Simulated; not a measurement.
# NiHg, r2SCAN with spin-orbit coupling: a self-consistent calculation at fixed positions

Program: an electronic-structure code (development build), plane waves with its own PAW datasets. The cell is a known structure type with other elements put in, at an estimated volume. It was generated, and needn't be a real material.

## Input

Lengths are in Å, energies in eV and positions fractional. Keys for the starting density, mixing and convergence are left out.

```yaml
crystal:
  lattice:
    - [3.220391, 0.0, 0.0]
    - [0.0, 3.220391, 0.0]
    - [0.0, 0.0, 3.220391]
  atoms:
    - { symbol: Ni, position: [0.5, 0.5, 0.5] }
    - { symbol: Hg, position: [0.0, 0.0, 0.0] }
kpoints:
  mp_grid: { grid: [6, 6, 6], shift: [0.5, 0.5, 0.5] }
magnetization:
  noncollinear: true
  spin_orbit: true
scf:
  occupations: { method: methfessel_paxton, width: 0.0689 }
hamiltonian:
  pseudopotentials: { kind: paw_fr }
  xc: r2scan
basis:
  ecutwfc: 500
```

## Result

- Free energy: -19646.1709 eV per cell, -9823.0854 eV per atom (its zero depends on the PAW datasets)
- Energy extrapolated to zero smearing: -19646.1703 eV per cell
- Valence electrons: 38
- k-points at the start of the run: 10
- Spin: spinor wavefunctions, with every site's spin moment under 0.01 μB

Electrons near each atom are the smooth valence density's integral over a sphere (radii in Å: Ni 1.38, Hg 1.40). The spheres may overlap, only waves up to 11 Å⁻¹ are summed, and the values aren't ionic charges.

| Atom | Electrons |
|---|---|
| Ni 1 | 17.33 |
| Hg 2 | 18.65 |

Long-wave Fourier components of the smooth valence density, as the integral over the cell of the density times exp(-iG·r), in electrons:

| h k l | d, Å | Re | Im |
|---|---|---|---|
| 0 0 1 | 3.220 | -0.88 | 0.00 |
| 0 1 0 | 3.220 | -0.88 | 0.00 |
| 1 0 0 | 3.220 | -0.88 | 0.00 |
| 0 1 1 | 2.277 | 20.9 | 0.00 |
| 0 1 -1 | 2.277 | 20.9 | 0.00 |
| 1 0 1 | 2.277 | 20.9 | 0.00 |
| 1 0 -1 | 2.277 | 20.9 | 0.00 |
| 1 1 0 | 2.277 | 20.9 | 0.00 |
| 1 -1 0 | 2.277 | 20.9 | 0.00 |
| 1 1 1 | 1.859 | -3.07 | 0.00 |
| 1 1 -1 | 1.859 | -3.07 | 0.00 |
| 1 -1 1 | 1.859 | -3.07 | 0.00 |
| 1 -1 -1 | 1.859 | -3.07 | 0.00 |
| 0 0 2 | 1.610 | 13.7 | 0.00 |

This state isn't known to be the ground state.
